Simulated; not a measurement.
# SnMnCo2, PBE: a self-consistent calculation at fixed positions

Program: an electronic-structure code (development build), plane waves with its own PAW datasets. The cell matches entry 1525316 of the Crystallography Open Database, at 1.004 times its volume per atom.

## Input

Lengths are in Å, energies in eV and positions fractional. Keys for the starting density, mixing and convergence are left out.

```yaml
crystal:
  lattice:
    - [0.0, 3.009407, 3.009407]
    - [3.009407, 0.0, 3.009407]
    - [3.009407, 3.009407, 0.0]
  atoms:
    - { symbol: Sn, position: [0.5, 0.5, 0.5] }
    - { symbol: Mn, position: [0.0, 0.0, 0.0] }
    - { symbol: Co, position: [0.25, 0.25, 0.25] }
    - { symbol: Co, position: [0.75, 0.75, 0.75] }
kpoints:
  mp_grid: { grid: [5, 5, 5], shift: [0.0, 0.0, 0.0] }
magnetization:
  spin_polarized: false
scf:
  occupations: { method: fermi_dirac }
  lower_state_search: "off"
hamiltonian:
  pseudopotentials: { kind: paw }
  xc: pbe
basis:
  ecutwfc: 420
```

## Result

- Free energy: -20174.0717 eV per cell, -5043.5179 eV per atom (its zero depends on the PAW datasets)
- Energy extrapolated to zero smearing: -20173.8562 eV per cell
- Valence electrons: 63
- k-points at the start of the run: 10
- Spin: not polarised

Electrons near each atom are the smooth valence density's integral over a sphere (radii in Å: Sn 1.40, Mn 1.40, Co 1.39). The spheres may overlap, only waves up to 11 Å⁻¹ are summed, and the values aren't ionic charges.

| Atom | Electrons |
|---|---|
| Sn 1 | 12.64 |
| Mn 2 | 14.59 |
| Co 3 | 16.82 |
| Co 4 | 16.82 |

Long-wave Fourier components of the smooth valence density, as its integral over the cell times exp(-iG·r), in electrons:

| h k l | d, Å | Re | Im |
|---|---|---|---|
| 0 0 1 | 3.475 | 2.15 | 0.00 |
| 0 1 0 | 3.475 | 2.15 | 0.00 |
| 1 0 0 | 3.475 | 2.15 | 0.00 |
| 1 1 1 | 3.475 | 2.15 | 0.00 |
| 0 1 1 | 3.009 | -6.71 | 0.00 |
| 1 0 1 | 3.009 | -6.71 | 0.00 |
| 1 1 0 | 3.009 | -6.71 | 0.00 |
| 0 1 -1 | 2.128 | 33.7 | 0.00 |
| 1 0 -1 | 2.128 | 33.7 | 0.00 |
| 1 1 2 | 2.128 | 33.7 | 0.00 |
| 1 2 1 | 2.128 | 33.7 | 0.00 |
| 1 -1 0 | 2.128 | 33.7 | 0.00 |
| 2 1 1 | 2.128 | 33.7 | 0.00 |
| 0 1 2 | 1.815 | 2.16 | 0.00 |

This state isn't known to be the ground state.
